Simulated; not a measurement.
# Co8Cu2Eu2, a composed functional: a self-consistent calculation at fixed positions

Program: an electronic-structure code (development build), plane waves with its own PAW datasets. The cell is a known structure type with other elements put in, at an estimated volume. It was generated, and needn't be a real material.

## Input

Lengths are in Å, energies in eV and positions fractional. Keys for the starting density, mixing and convergence are left out.

```yaml
crystal:
  lattice:
    - [0.0, 5.91391186, 0.0]
    - [5.91391186, 0.0, 0.0]
    - [2.95695593, 2.95695593, -4.98462248]
  atoms:
    - { symbol: Co, position: [0.70283, 0.52337, 0.2738] }
    - { symbol: Co, position: [0.52337, 0.02337, 0.2738] }
    - { symbol: Co, position: [0.02337, 0.20283, 0.2738] }
    - { symbol: Co, position: [0.20283, 0.70283, 0.2738] }
    - { symbol: Co, position: [0.79717, 0.29717, 0.7262] }
    - { symbol: Co, position: [0.97663, 0.79717, 0.7262] }
    - { symbol: Co, position: [0.47663, 0.97663, 0.7262] }
    - { symbol: Co, position: [0.29717, 0.47663, 0.7262] }
    - { symbol: Cu, position: [0.25, 0.25, 0.5] }
    - { symbol: Cu, position: [0.75, 0.75, 0.5] }
    - { symbol: Eu, position: [0.0, 0.0, 0.0] }
    - { symbol: Eu, position: [0.5, 0.5, 0.0] }
kpoints:
  mp_grid: { grid: [4, 4, 4], shift: [0.0, 0.0, 0.5] }
magnetization:
  spin_polarized: false
scf:
  occupations: { method: fermi_dirac }
  lower_state_search: "off"
hamiltonian:
  pseudopotentials: { kind: paw }
  xc: { exchange: { b88: 0.68, slater: 0.32 }, correlation: pbe }
basis:
  ecutwfc: 420
```

## Result

- Free energy: -71387.7038 eV per cell, -5948.9753 eV per atom (its zero depends on the PAW datasets)
- Energy extrapolated to zero smearing: -71386.8254 eV per cell
- Valence electrons: 208
- k-points at the start of the run: 11
- Spin: not polarised

Electrons near each atom are the smooth valence density's integral over a sphere (radii in Å: Co 1.39, Cu 1.40, Eu 1.40). The spheres may overlap, only waves up to 11 Å⁻¹ are summed, and the values aren't ionic charges.

| Atom | Electrons |
|---|---|
| Co 1 | 16.55 |
| Co 2 | 16.55 |
| Co 3 | 16.55 |
| Co 4 | 16.55 |
| Co 5 | 16.55 |
| Co 6 | 16.55 |
| Co 7 | 16.55 |
| Co 8 | 16.55 |
| Cu 9 | 19.21 |
| Cu 10 | 19.21 |
| Eu 11 | 15.56 |
| Eu 12 | 15.56 |

Long-wave Fourier components of the smooth valence density, as its integral over the cell times exp(-iG·r), in electrons:

| h k l | d, Å | Re | Im |
|---|---|---|---|
| 0 0 1 | 4.985 | -25.1 | 0.00 |
| 1 1 1 | 4.182 | 24.5 | 0.00 |
| 1 -1 0 | 4.182 | 24.5 | 0.00 |
| 1 1 0 | 3.204 | -5.19 | 0.00 |
| 1 1 2 | 3.204 | -5.19 | 0.00 |
| 1 -1 1 | 3.204 | -5.19 | 0.00 |
| 1 -1 -1 | 3.204 | -5.19 | 0.00 |
| 0 2 1 | 2.957 | 4.91 | 0.00 |
| 2 0 1 | 2.957 | 4.91 | 0.00 |
| 1 2 1 | 2.556 | 45.7 | 0.00 |
| 1 2 2 | 2.556 | 45.7 | 0.00 |
| 1 -2 0 | 2.556 | -45.7 | 0.00 |
| 1 -2 -1 | 2.556 | -45.7 | 0.00 |
| 2 1 1 | 2.556 | -45.7 | 0.00 |

This state isn't known to be the ground state.
